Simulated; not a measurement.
# V3Cu2Ce, a composed functional: a self-consistent calculation at fixed positions

Program: an electronic-structure code (development build), plane waves with its own PAW datasets. The cell is a known structure type with other elements put in, then strained and with its atoms displaced. It was generated, and needn't be a real material.

## Input

Lengths are in Å, energies in eV and positions fractional. Keys for the starting density, mixing and convergence are left out.

```yaml
crystal:
  lattice:
    - [2.522688, 4.370149, 0.000509]
    - [-2.522783, 4.370204, -3.2e-05]
    - [0.000432, 0.000219, 4.027213]
  atoms:
    - { symbol: V, position: [0.472727, 0.542585, 0.482234] }
    - { symbol: V, position: [0.500657, 0.011297, 0.49572] }
    - { symbol: V, position: [0.005147, 0.493999, 0.512493] }
    - { symbol: Cu, position: [0.352874, 0.35825, 0.008578] }
    - { symbol: Cu, position: [0.673868, 0.664214, 0.985778] }
    - { symbol: Ce, position: [0.988574, 0.996656, 0.992419] }
kpoints:
  mp_grid: { grid: [4, 4, 5], shift: [0.0, 0.0, 0.0] }
magnetization:
  spin_polarized: false
scf:
  occupations: { method: fermi_dirac }
  lower_state_search: "off"
hamiltonian:
  pseudopotentials: { kind: paw }
  xc: { exchange: slater, correlation: pbe }
basis:
  ecutwfc: 420
```

## Result

- Free energy: -27887.4754 eV per cell, -4647.9126 eV per atom (its zero depends on the PAW datasets)
- Energy extrapolated to zero smearing: -27887.2977 eV per cell
- Valence electrons: 89
- k-points at the start of the run: 42
- Spin: not polarised

Electrons near each atom are the smooth valence density's integral over a sphere (radii in Å: V 1.40, Cu 1.40, Ce 1.40). The spheres may overlap, only waves up to 11 Å⁻¹ are summed, and the values aren't ionic charges.

| Atom | Electrons |
|---|---|
| V 1 | 12.66 |
| V 2 | 12.58 |
| V 3 | 12.58 |
| Cu 4 | 19.13 |
| Cu 5 | 19.11 |
| Ce 6 | 9.47 |

Long-wave Fourier components of the smooth valence density, as its integral over the cell times exp(-iG·r), in electrons:

| h k l | d, Å | Re | Im |
|---|---|---|---|
| 1 1 0 | 4.370 | -15.7 | 2.40 |
| 0 1 0 | 4.370 | -21.5 | 3.13 |
| 1 0 0 | 4.370 | -20.4 | -0.06 |
| 0 0 1 | 4.027 | 9.33 | 0.30 |
| 1 0 1 | 2.962 | -4.71 | 5.09 |
| 1 1 1 | 2.962 | 3.41 | 0.75 |
| 0 1 -1 | 2.962 | -2.65 | -0.12 |
| 1 1 -1 | 2.961 | -0.13 | 4.00 |
| 0 1 1 | 2.961 | -5.60 | 0.00 |
| 1 0 -1 | 2.961 | -0.86 | 1.36 |
| 1 2 0 | 2.523 | 21.7 | -1.58 |
| 2 1 0 | 2.523 | 21.3 | -6.56 |
| 1 -1 0 | 2.523 | 21.8 | 2.86 |
| 2 2 0 | 2.185 | 4.48 | 3.46 |

This state isn't known to be the ground state.
